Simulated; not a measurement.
# Cs2Cu4Br6, a composed functional: a self-consistent calculation at fixed positions

Program: an electronic-structure code (development build), plane waves with its own PAW datasets. The cell is a slab in vacuum. It was generated, and needn't be a real material.

## Input

Lengths are in Å, energies in eV and positions fractional. Keys for the starting density, mixing and convergence are left out.

```yaml
crystal:
  lattice:
    - [5.765047, 0.0, 0.0]
    - [0.164428, 7.790955, 0.0]
    - [0.0, 0.0, 16.945449]
  atoms:
    - { symbol: Cs, position: [0.675193, 0.607219, 0.155348] }
    - { symbol: Cs, position: [0.290083, 0.186643, 0.304953] }
    - { symbol: Cu, position: [0.971768, 0.713487, 0.36012] }
    - { symbol: Cu, position: [0.501329, 0.141786, 0.069159] }
    - { symbol: Cu, position: [0.966151, 0.175641, 0.084531] }
    - { symbol: Cu, position: [0.506033, 0.717554, 0.36567] }
    - { symbol: Br, position: [0.73335, 0.977899, 0.40454] }
    - { symbol: Br, position: [0.273047, 0.869464, 0.053866] }
    - { symbol: Br, position: [0.725818, 0.470369, 0.383646] }
    - { symbol: Br, position: [0.28126, 0.370733, 0.079868] }
    - { symbol: Br, position: [0.267159, 0.772181, 0.254482] }
    - { symbol: Br, position: [0.751536, 0.083672, 0.174963] }
kpoints:
  mp_grid: { grid: [3, 3, 1], shift: [0.5, 0.0, 0.0] }
magnetization:
  spin_polarized: false
scf:
  occupations: { method: fermi_dirac }
  lower_state_search: "off"
hamiltonian:
  pseudopotentials: { kind: paw }
  xc:
    exchange: { pbe: { weight: 1.0, kappa: 1.148, mu: 0.236 } }
    correlation: pbesol
basis:
  ecutwfc: 420
```

## Result

- Free energy: -54795.6095 eV per cell, -4566.3008 eV per atom (its zero depends on the PAW datasets)
- Energy extrapolated to zero smearing: -54795.6095 eV per cell
- Valence electrons: 136
- k-points at the start of the run: 5
- Spin: not polarised

Electrons near each atom are the smooth valence density's integral over a sphere (radii in Å: Cs 1.40, Cu 1.40, Br 1.40). The spheres may overlap, only waves up to 11 Å⁻¹ are summed, and the values aren't ionic charges.

| Atom | Electrons |
|---|---|
| Cs 1 | 6.72 |
| Cs 2 | 6.70 |
| Cu 3 | 18.32 |
| Cu 4 | 18.68 |
| Cu 5 | 18.63 |
| Cu 6 | 18.54 |
| Br 7 | 6.11 |
| Br 8 | 6.09 |
| Br 9 | 6.16 |
| Br 10 | 6.29 |
| Br 11 | 6.17 |
| Br 12 | 6.37 |

Long-wave Fourier components of the smooth valence density, as its integral over the cell times exp(-iG·r), in electrons:

| h k l | d, Å | Re | Im |
|---|---|---|---|
| 0 0 1 | 16.945 | 15.3 | -87.9 |
| 0 0 2 | 8.473 | 7.81 | 2.08 |
| 0 1 0 | 7.791 | 15.2 | 5.86 |
| 0 1 1 | 7.079 | 32.8 | -50.8 |
| 0 1 -1 | 7.079 | 7.78 | -40.3 |
| 1 0 0 | 5.764 | -9.05 | 7.18 |
| 0 1 2 | 5.735 | -42.6 | -40.8 |
| 0 1 -2 | 5.735 | 64.2 | -1.27 |
| 0 0 3 | 5.649 | 35.7 | -64.3 |
| 1 0 1 | 5.457 | 3.35 | -5.32 |
| 1 0 -1 | 5.457 | -7.57 | -14.3 |
| 1 0 2 | 4.766 | -7.65 | 0.81 |
| 1 0 -2 | 4.766 | 1.96 | 1.85 |
| 1 1 0 | 4.681 | -2.22 | -3.89 |

This state isn't known to be the ground state.
